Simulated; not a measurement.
# In4O8Cd2, a composed functional: a self-consistent calculation at fixed positions

Program: an electronic-structure code (development build), plane waves with its own PAW datasets. The cell is strained, with displaced atoms. It was generated, and needn't be a real material.

## Input

Lengths are in Å, energies in eV and positions fractional. Keys for the starting density, mixing and convergence are left out.

```yaml
crystal:
  lattice:
    - [-0.114656, 4.526843, 4.561948]
    - [4.564806, -0.093159, 4.54045]
    - [4.456123, 4.396663, 0.015524]
  atoms:
    - { symbol: In, position: [0.584236, 0.620416, 0.635744] }
    - { symbol: In, position: [0.104667, 0.656024, 0.663056] }
    - { symbol: In, position: [0.632051, 0.652599, 0.085531] }
    - { symbol: In, position: [0.60372, 0.129386, 0.593173] }
    - { symbol: O, position: [0.925984, 0.854951, 0.861969] }
    - { symbol: O, position: [0.851371, 0.404394, 0.334647] }
    - { symbol: O, position: [0.899099, 0.862633, 0.362631] }
    - { symbol: O, position: [0.345959, 0.846123, 0.392145] }
    - { symbol: O, position: [0.396362, 0.858373, 0.920213] }
    - { symbol: O, position: [0.366666, 0.394569, 0.385404] }
    - { symbol: O, position: [0.838531, 0.368509, 0.890154] }
    - { symbol: O, position: [0.370453, 0.386424, 0.863558] }
    - { symbol: Cd, position: [0.036679, 0.933158, 0.033611] }
    - { symbol: Cd, position: [0.242839, 0.228051, 0.236789] }
kpoints:
  mp_grid: { grid: [4, 4, 4], shift: [0.5, 0.0, 0.0] }
magnetization:
  spin_polarized: false
scf:
  occupations: { method: fermi_dirac }
  lower_state_search: "off"
hamiltonian:
  pseudopotentials: { kind: paw }
  xc: { exchange: { b88: 0.22, slater: 0.78 }, correlation: lyp }
basis:
  ecutwfc: 420
```

## Result

- Free energy: -42409.7723 eV per cell, -3029.2695 eV per atom (its zero depends on the PAW datasets)
- Energy extrapolated to zero smearing: -42409.7675 eV per cell
- Valence electrons: 140
- k-points at the start of the run: 32
- Spin: not polarised

Electrons near each atom are the smooth valence density's integral over a sphere (radii in Å: In 1.40, O 0.95, Cd 1.40). The spheres may overlap, only waves up to 11 Å⁻¹ are summed, and the values aren't ionic charges.

| Atom | Electrons |
|---|---|
| In 1 | 11.59 |
| In 2 | 12.18 |
| In 3 | 12.05 |
| In 4 | 11.51 |
| O 5 | 5.82 |
| O 6 | 5.58 |
| O 7 | 5.78 |
| O 8 | 5.71 |
| O 9 | 5.79 |
| O 10 | 5.58 |
| O 11 | 5.50 |
| O 12 | 5.73 |
| Cd 13 | 20.04 |
| Cd 14 | 19.15 |

Long-wave Fourier components of the smooth valence density, as its integral over the cell times exp(-iG·r), in electrons:

| h k l | d, Å | Re | Im |
|---|---|---|---|
| 1 0 0 | 5.344 | 2.08 | -9.26 |
| 0 1 0 | 5.310 | 2.42 | 9.89 |
| 1 1 1 | 5.167 | -5.41 | 0.78 |
| 0 0 1 | 5.143 | 7.60 | -5.09 |
| 0 1 1 | 4.564 | -5.45 | 0.29 |
| 1 1 0 | 4.543 | 5.24 | 1.08 |
| 1 0 1 | 4.504 | 2.92 | -7.76 |
| 1 -1 0 | 3.288 | 25.5 | -14.0 |
| 1 0 -1 | 3.221 | 27.8 | 3.23 |
| 1 2 1 | 3.218 | 25.8 | -0.62 |
| 2 1 1 | 3.212 | 27.5 | 7.98 |
| 0 1 -1 | 3.186 | 25.5 | 13.5 |
| 1 1 2 | 3.130 | 23.4 | -1.27 |
| 1 -1 -1 | 2.788 | 21.1 | 15.3 |

This state isn't known to be the ground state.
